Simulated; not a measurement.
# Pt3Sc, r2SCAN: a self-consistent calculation at fixed positions

Program: an electronic-structure code (development build), plane waves with its own PAW datasets. The cell is a crystal's, with a point defect. It was generated, and needn't be a real material.

## Input

Lengths are in Å, energies in eV and positions fractional. Keys for the starting density, mixing and convergence are left out.

```yaml
crystal:
  lattice:
    - [4.010875, 0.102177, -0.004448]
    - [0.102177, 3.96731, -0.132744]
    - [-0.004448, -0.132744, 3.791182]
  atoms:
    - { symbol: Pt, position: [0.004491, 0.021892, 0.989403] }
    - { symbol: Pt, position: [0.984246, 0.50514, 0.495715] }
    - { symbol: Sc, position: [0.50494, 0.99477, 0.498582] }
    - { symbol: Pt, position: [0.519175, 0.461193, 0.993323] }
kpoints:
  mp_grid: { grid: [5, 5, 5], shift: [0.5, 0.5, 0.5] }
magnetization:
  spin_polarized: false
scf:
  occupations: { method: fermi_dirac }
  lower_state_search: "off"
hamiltonian:
  pseudopotentials: { kind: paw }
  xc: r2scan
basis:
  ecutwfc: 500
```

## Result

- Free energy: -39754.7333 eV per cell, -9938.6833 eV per atom (its zero depends on the PAW datasets)
- Energy extrapolated to zero smearing: -39754.6937 eV per cell
- Valence electrons: 65
- k-points at the start of the run: 63
- Spin: not polarised

Electrons near each atom are the smooth valence density's integral over a sphere (radii in Å: Pt 1.40, Sc 1.40). The spheres may overlap, only waves up to 11 Å⁻¹ are summed, and the values aren't ionic charges.

| Atom | Electrons |
|---|---|
| Pt 1 | 17.28 |
| Pt 2 | 17.26 |
| Sc 3 | 9.94 |
| Pt 4 | 17.29 |

Long-wave Fourier components of the smooth valence density, as its integral over the cell times exp(-iG·r), in electrons:

| h k l | d, Å | Re | Im |
|---|---|---|---|
| 1 0 0 | 4.007 | 5.66 | 2.81 |
| 0 1 0 | 3.956 | -5.32 | -4.36 |
| 0 0 1 | 3.785 | 5.42 | 1.00 |
| 1 1 0 | 2.890 | 4.19 | -1.12 |
| 0 1 -1 | 2.833 | 4.27 | -4.91 |
| 1 0 1 | 2.752 | -4.06 | -0.24 |
| 1 0 -1 | 2.751 | -4.04 | -0.28 |
| 1 -1 0 | 2.746 | 3.54 | -3.43 |
| 0 1 1 | 2.646 | 4.33 | -3.66 |
| 1 1 -1 | 2.354 | 29.3 | -0.93 |
| 1 -1 1 | 2.275 | 27.6 | -0.14 |
| 1 1 1 | 2.244 | 27.5 | 1.28 |
| 1 -1 -1 | 2.174 | 25.7 | -2.14 |
| 2 0 0 | 2.003 | 22.9 | -0.89 |

This state isn't known to be the ground state.
